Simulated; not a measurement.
# Rh2Te4, LDA: a self-consistent calculation at fixed positions

Program: an electronic-structure code (development build), plane waves with its own PAW datasets. The cell is strained, with displaced atoms. It was generated, and needn't be a real material.

## Input

Lengths are in Å, energies in eV and positions fractional. Keys for the starting density, mixing and convergence are left out.

```yaml
crystal:
  lattice:
    - [3.773302, 0.001485, -5.193565]
    - [-1.886985, 3.265358, -0.001174]
    - [3.772212, -0.002886, 5.192775]
  atoms:
    - { symbol: Rh, position: [0.950645, 0.954251, 0.972985] }
    - { symbol: Rh, position: [0.490823, 0.935393, 0.474155] }
    - { symbol: Te, position: [0.052213, 0.688605, 0.31567] }
    - { symbol: Te, position: [0.536258, 0.615257, 0.804964] }
    - { symbol: Te, position: [0.427148, 0.321345, 0.216635] }
    - { symbol: Te, position: [0.945787, 0.329317, 0.718906] }
kpoints:
  mp_grid: { grid: [3, 6, 3], shift: [0.5, 0.0, 0.5] }
magnetization:
  spin_polarized: false
scf:
  occupations: { method: fermi_dirac }
  lower_state_search: "off"
hamiltonian:
  pseudopotentials: { kind: paw }
  xc: lda
basis:
  ecutwfc: 420
```

## Result

- Free energy: -39866.4535 eV per cell, -6644.4089 eV per atom (its zero depends on the PAW datasets)
- Energy extrapolated to zero smearing: -39866.4056 eV per cell
- Valence electrons: 98
- k-points at the start of the run: 28
- Spin: not polarised

Electrons near each atom are the smooth valence density's integral over a sphere (radii in Å: Rh 1.40, Te 1.40). The spheres may overlap, only waves up to 11 Å⁻¹ are summed, and the values aren't ionic charges.

| Atom | Electrons |
|---|---|
| Rh 1 | 16.97 |
| Rh 2 | 17.02 |
| Te 3 | 14.26 |
| Te 4 | 14.36 |
| Te 5 | 14.49 |
| Te 6 | 14.40 |

Long-wave Fourier components of the smooth valence density, as its integral over the cell times exp(-iG·r), in electrons:

| h k l | d, Å | Re | Im |
|---|---|---|---|
| 1 0 0 | 5.531 | -0.43 | 0.94 |
| 0 0 1 | 5.528 | -0.66 | 0.48 |
| 1 0 -1 | 5.193 | 31.0 | 0.90 |
| 0 1 -1 | 3.546 | -2.97 | 1.07 |
| 1 -1 0 | 3.544 | 3.57 | 2.01 |
| 1 -1 1 | 3.267 | 7.22 | 1.42 |
| 1 0 1 | 3.266 | -2.15 | 8.52 |
| 0 1 0 | 3.265 | 1.15 | 5.92 |
| 2 0 -1 | 3.060 | -1.57 | 3.89 |
| 1 0 -2 | 3.058 | 0.56 | 3.12 |
| 0 1 -2 | 2.766 | 50.2 | 8.00 |
| 2 0 0 | 2.766 | 44.8 | 10.3 |
| 2 -1 0 | 2.765 | -13.5 | -1.19 |
| 1 1 -1 | 2.765 | -10.8 | 0.81 |

This state isn't known to be the ground state.
